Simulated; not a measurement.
# HfC2, PBE: a self-consistent calculation at fixed positions

Program: an electronic-structure code (development build), plane waves with its own PAW datasets. The cell is a known structure type with other elements put in, at an estimated volume. It was generated, and needn't be a real material.

## Input

Lengths are in Å, energies in eV and positions fractional. Keys for the starting density, mixing and convergence are left out.

```yaml
crystal:
  lattice:
    - [0.0, 3.577874, 0.0]
    - [3.577874, 0.0, 0.0]
    - [1.788937, 1.788937, -2.988534]
  atoms:
    - { symbol: Hf, position: [0.0, 0.0, 0.0] }
    - { symbol: C, position: [0.403, 0.403, 0.194] }
    - { symbol: C, position: [0.597, 0.597, 0.806] }
kpoints:
  mp_grid: { grid: [6, 6, 6], shift: [0.0, 0.0, 0.0] }
magnetization:
  spin_polarized: false
scf:
  occupations: { method: fermi_dirac }
  lower_state_search: "off"
hamiltonian:
  pseudopotentials: { kind: paw }
  xc: pbe
basis:
  ecutwfc: 420
```

## Result

- Free energy: -16221.6570 eV per cell, -5407.2190 eV per atom (its zero depends on the PAW datasets)
- Energy extrapolated to zero smearing: -16221.6444 eV per cell
- Valence electrons: 34
- k-points at the start of the run: 30
- Spin: not polarised

Electrons near each atom are the smooth valence density's integral over a sphere (radii in Å: Hf 1.40, C 1.06). The spheres may overlap, only waves up to 11 Å⁻¹ are summed, and the values aren't ionic charges.

| Atom | Electrons |
|---|---|
| Hf 1 | 23.83 |
| C 2 | 4.60 |
| C 3 | 4.60 |

Long-wave Fourier components of the smooth valence density, as its integral over the cell times exp(-iG·r), in electrons:

| h k l | d, Å | Re | Im |
|---|---|---|---|
| 0 1 0 | 3.070 | 13.6 | 0.00 |
| 0 1 1 | 3.070 | 13.6 | 0.00 |
| 1 0 0 | 3.070 | 13.6 | 0.00 |
| 1 0 1 | 3.070 | 13.6 | 0.00 |
| 0 0 1 | 2.989 | 18.7 | 0.00 |
| 1 1 1 | 2.530 | 19.2 | 0.00 |
| 1 -1 0 | 2.530 | 19.2 | 0.00 |
| 1 1 0 | 1.931 | 12.5 | 0.00 |
| 1 1 2 | 1.931 | 12.5 | 0.00 |
| 1 -1 1 | 1.931 | 12.5 | 0.00 |
| 1 -1 -1 | 1.931 | 12.5 | 0.00 |
| 0 2 1 | 1.789 | 12.5 | 0.00 |
| 2 0 1 | 1.789 | 12.5 | 0.00 |
| 0 1 2 | 1.741 | 10.4 | 0.00 |

This state isn't known to be the ground state.
